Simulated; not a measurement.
# Pb2Tl4Hf2Se8, PBEsol: a self-consistent calculation at fixed positions

Program: an electronic-structure code (development build), plane waves with its own PAW datasets. The cell is a slab in vacuum. It was generated, and needn't be a real material.

## Input

Lengths are in Å, energies in eV and positions fractional. Keys for the starting density, mixing and convergence are left out.

```yaml
crystal:
  lattice:
    - [8.67208, 0.0, 0.0]
    - [-4.338705, -8.163022, 0.0]
    - [0.0, 0.0, 22.77850681]
  atoms:
    - { symbol: Pb, position: [0.597981, 0.965043, 0.3857915] }
    - { symbol: Pb, position: [0.269019, 0.817171, 0.53166648] }
    - { symbol: Tl, position: [0.111302, 0.441622, 0.39544305] }
    - { symbol: Tl, position: [0.609161, 0.492002, 0.37315879] }
    - { symbol: Tl, position: [0.76817, 0.333267, 0.53238013] }
    - { symbol: Tl, position: [0.245618, 0.254809, 0.54741103] }
    - { symbol: Hf, position: [0.085478, 0.987194, 0.37725605] }
    - { symbol: Hf, position: [0.811769, 0.842046, 0.54983066] }
    - { symbol: Se, position: [0.899538, 0.696096, 0.47132643] }
    - { symbol: Se, position: [0.107838, 0.965161, 0.60366143] }
    - { symbol: Se, position: [0.93254, 0.078317, 0.4507108] }
    - { symbol: Se, position: [0.671088, 0.568829, 0.61993361] }
    - { symbol: Se, position: [0.094507, 0.540658, 0.62684121] }
    - { symbol: Se, position: [0.361604, 0.084873, 0.45947168] }
    - { symbol: Se, position: [0.638258, 0.989905, 0.60664257] }
    - { symbol: Se, position: [0.455268, 0.623772, 0.46430334] }
kpoints:
  mp_grid: { grid: [3, 3, 1], shift: [0.0, 0.0, 0.0] }
magnetization:
  spin_polarized: false
scf:
  occupations: { method: fermi_dirac }
hamiltonian:
  pseudopotentials: { kind: paw }
  xc: pbesol
efield:
  axis: 3
  dipole_correction: true
basis:
  ecutwfc: 420
```

## Result

- Free energy: -143280.5339 eV per cell, -8955.0334 eV per atom (its zero depends on the PAW datasets)
- Energy extrapolated to zero smearing: -143280.2846 eV per cell
- Valence electrons: 260
- k-points at the start of the run: 5
- Spin: not polarised

Electrons near each atom are the smooth valence density's integral over a sphere (radii in Å: Pb 1.40, Tl 1.40, Hf 1.40, Se 1.40). The spheres may overlap, only waves up to 11 Å⁻¹ are summed, and the values aren't ionic charges.

| Atom | Electrons |
|---|---|
| Pb 1 | 11.82 |
| Pb 2 | 11.88 |
| Tl 3 | 11.13 |
| Tl 4 | 11.14 |
| Tl 5 | 11.12 |
| Tl 6 | 11.19 |
| Hf 7 | 23.68 |
| Hf 8 | 23.80 |
| Se 9 | 14.97 |
| Se 10 | 15.01 |
| Se 11 | 15.03 |
| Se 12 | 14.72 |
| Se 13 | 14.59 |
| Se 14 | 14.91 |
| Se 15 | 14.77 |
| Se 16 | 14.78 |

Long-wave Fourier components of the smooth valence density, as its integral over the cell times exp(-iG·r), in electrons:

| h k l | d, Å | Re | Im |
|---|---|---|---|
| 0 0 1 | 22.779 | -220 | -0.29 |
| 0 0 2 | 11.389 | 122 | -1.68 |
| 0 1 0 | 8.163 | 37.9 | 34.3 |
| 0 1 1 | 7.684 | -45.8 | -41.3 |
| 0 1 -1 | 7.684 | -22.4 | -18.3 |
| 1 -1 0 | 7.660 | 43.4 | -13.2 |
| 1 0 0 | 7.658 | 28.5 | 11.0 |
| 0 0 3 | 7.593 | -17.1 | 5.08 |
| 1 -1 1 | 7.260 | -38.1 | -0.26 |
| 1 -1 -1 | 7.260 | -36.9 | 21.9 |
| 1 0 1 | 7.258 | -34.4 | -9.26 |
| 1 0 -1 | 7.258 | -12.0 | -10.3 |
| 0 1 2 | 6.635 | 41.3 | 32.3 |
| 0 1 -2 | 6.635 | 5.69 | 5.36 |

This state isn't known to be the ground state.
